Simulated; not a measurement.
# BAlPr3, PBE0: a self-consistent calculation at fixed positions

Program: an electronic-structure code (development build), plane waves with its own PAW datasets. The cell is a known structure type with other elements put in, at an estimated volume. It was generated, and needn't be a real material.

## Input

Lengths are in Å, energies in eV and positions fractional. Keys for the starting density, mixing and convergence are left out.

```yaml
crystal:
  lattice:
    - [4.872684, 0.0, 0.0]
    - [0.0, 4.872684, 0.0]
    - [0.0, 0.0, 4.872684]
  atoms:
    - { symbol: B, position: [0.5, 0.5, 0.5] }
    - { symbol: Al, position: [0.0, 0.0, 0.0] }
    - { symbol: Pr, position: [0.0, 0.5, 0.5] }
    - { symbol: Pr, position: [0.5, 0.0, 0.5] }
    - { symbol: Pr, position: [0.5, 0.5, 0.0] }
kpoints:
  mp_grid: { grid: [2, 2, 2], shift: [0, 0, 0] }
magnetization:
  spin_polarized: false
scf:
  occupations: { method: fermi_dirac }
hamiltonian:
  pseudopotentials: { kind: paw }
  xc: pbe0
basis:
  ecutwfc: 420
```

## Result

The hybrid ran on the mesh above. Its free energy and density were then corrected to a 4×4×4 mesh, by adding the change that a PBE run showed between the two meshes.

- Free energy: -21498.4044 eV per cell, -4299.6809 eV per atom (its zero depends on the PAW datasets)
- Valence electrons: 45
- Spin: not polarised

Electrons near each atom are the smooth valence density's integral over a sphere (radii in Å: B 1.15, Al 1.40, Pr 1.40). The spheres may overlap, only waves up to 11 Å⁻¹ are summed, and the values aren't ionic charges.

| Atom | Electrons |
|---|---|
| B 1 | 3.05 |
| Al 2 | 1.90 |
| Pr 3 | 10.59 |
| Pr 4 | 10.57 |
| Pr 5 | 10.57 |

Long-wave Fourier components of the smooth valence density, as its integral over the cell times exp(-iG·r), in electrons:

| h k l | d, Å | Re | Im |
|---|---|---|---|
| 0 0 1 | 4.873 | -9.77 | 0.00 |
| 0 1 0 | 4.873 | -9.76 | 0.00 |
| 1 0 0 | 4.873 | -9.77 | 0.00 |
| 0 1 1 | 3.446 | -3.94 | 0.00 |
| 0 1 -1 | 3.446 | -3.91 | 0.00 |
| 1 0 1 | 3.446 | -3.94 | 0.00 |
| 1 0 -1 | 3.446 | -3.99 | 0.00 |
| 1 1 0 | 3.446 | -3.94 | 0.00 |
| 1 -1 0 | 3.446 | -3.98 | 0.00 |
| 1 1 1 | 2.813 | 14.1 | 0.00 |
| 1 1 -1 | 2.813 | 14.0 | 0.00 |
| 1 -1 1 | 2.813 | 14.0 | 0.00 |
| 1 -1 -1 | 2.813 | 14.0 | 0.00 |
| 0 0 2 | 2.436 | 12.6 | 0.00 |

A later search on this cell and these settings reached a lower state, so the state above isn't the ground state.
